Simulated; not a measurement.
# O12Co2Re2Sr4, a composed functional +U: a self-consistent calculation at fixed positions

Program: an electronic-structure code (development build), plane waves with its own PAW datasets. The cell is strained, with displaced atoms. It was generated, and needn't be a real material.

## Input

Lengths are in Å, energies in eV and positions fractional. Keys for the starting density, mixing and convergence are left out.

```yaml
crystal:
  lattice:
    - [-2.633607, 7.99195, 3.789825]
    - [5.480968, 0.072513, -0.002647]
    - [2.778632, 2.922722, -4.23142]
  atoms:
    - { symbol: O, position: [0.114411, 0.248967, 0.153867] }
    - { symbol: O, position: [0.641169, 0.23669, 0.635901] }
    - { symbol: O, position: [0.125183, 0.736788, 0.165563] }
    - { symbol: O, position: [0.639505, 0.788459, 0.627988] }
    - { symbol: O, position: [0.401268, 0.708121, 0.405544] }
    - { symbol: O, position: [0.881735, 0.699931, 0.873212] }
    - { symbol: O, position: [0.357171, 0.259037, 0.384713] }
    - { symbol: O, position: [0.852627, 0.230645, 0.847892] }
    - { symbol: Co, position: [0.009777, 0.005421, 0.959405], spin: 3.0 }
    - { symbol: Co, position: [0.497317, 0.015643, 0.493018], spin: -3.0 }
    - { symbol: Re, position: [0.257197, 0.54483, 0.24484], spin: 2.0 }
    - { symbol: Re, position: [0.763654, 0.481123, 0.784788], spin: -2.0 }
    - { symbol: Sr, position: [0.340713, 0.213969, 0.920465] }
    - { symbol: Sr, position: [0.870211, 0.28052, 0.380608] }
    - { symbol: Sr, position: [0.129488, 0.743644, 0.638687] }
    - { symbol: Sr, position: [0.622213, 0.769806, 0.112506] }
    - { symbol: O, position: [0.131771, 0.267437, 0.609378] }
    - { symbol: O, position: [0.608395, 0.255707, 0.124126] }
    - { symbol: O, position: [0.345761, 0.745025, 0.916974] }
    - { symbol: O, position: [0.853653, 0.757413, 0.412889] }
kpoints:
  mp_grid: { grid: [2, 4, 4], shift: [0.0, 0.5, 0.5] }
magnetization:
  spin_polarized: true
scf:
  occupations: { method: fermi_dirac }
hamiltonian:
  pseudopotentials: { kind: paw }
  xc: { exchange: rpbe, correlation: none }
  hubbard:
    projectors: all-electron-ortho-atomic
    sites: [{ species: Co, l: d, u: 7.19, j: 0.55 }]
basis:
  ecutwfc: 420
```

## Result

- Free energy: -52444.3988 eV per cell, -2622.2199 eV per atom (its zero depends on the PAW datasets)
- Energy extrapolated to zero smearing: -52444.2978 eV per cell
- Valence electrons: 176
- k-points at the start of the run: 16
- Spin: collinear
- Total spin moment of the cell: about 0.4 μB

Electrons near each atom are the smooth valence density's integral over a sphere (radii in Å: O 0.95, Co 1.39, Re 1.40, Sr 1.40). The spheres may overlap, only waves up to 11 Å⁻¹ are summed, and the values aren't ionic charges. The spin moments are the program's own, from other spheres that don't overlap.

| Atom | Electrons | Spin moment, μB |
|---|---|---|
| O 1 | 5.71 | 0.03 |
| O 2 | 5.76 | -0.03 |
| O 3 | 5.95 | 0.04 |
| O 4 | 5.70 | 0.00 |
| O 5 | 5.80 | 0.04 |
| O 6 | 6.03 | -0.02 |
| O 7 | 5.82 | -0.01 |
| O 8 | 5.99 | -0.01 |
| Co 9 | 16.60 | 2.55 |
| Co 10 | 16.85 | -2.55 |
| Re 11 | 15.38 | 0.35 |
| Re 12 | 15.41 | -0.23 |
| Sr 13 | 8.08 | 0.01 |
| Sr 14 | 8.10 | 0.00 |
| Sr 15 | 8.07 | 0.00 |
| Sr 16 | 8.06 | 0.00 |
| O 17 | 5.80 | 0.05 |
| O 18 | 5.72 | -0.04 |
| O 19 | 5.91 | 0.05 |
| O 20 | 5.70 | -0.02 |

Long-wave Fourier components of the smooth valence density, as its integral over the cell times exp(-iG·r), in electrons:

| h k l | d, Å | Re | Im |
|---|---|---|---|
| 1 0 0 | 8.765 | 1.57 | -1.64 |
| 0 0 1 | 5.057 | 0.50 | 2.13 |
| 0 1 1 | 4.784 | 1.59 | 6.01 |
| 1 0 1 | 4.712 | 1.38 | 6.54 |
| 1 -1 0 | 4.691 | -7.19 | 0.23 |
| 0 1 0 | 4.561 | 6.18 | -0.69 |
| 1 -1 -1 | 4.558 | 3.37 | -5.47 |
| 2 0 0 | 4.383 | -0.47 | -0.28 |
| 1 0 -1 | 4.110 | 45.1 | -8.89 |
| 1 1 1 | 3.914 | 42.7 | -3.69 |
| 2 -1 0 | 3.812 | 41.7 | -6.49 |
| 1 1 0 | 3.610 | -0.49 | -0.20 |
| 2 0 1 | 3.604 | -3.87 | -4.08 |
| 2 -1 -1 | 3.567 | -4.68 | -3.00 |

A later search on this cell and these settings reached a state 2.8 meV per atom lower, so the state above isn't the ground state.
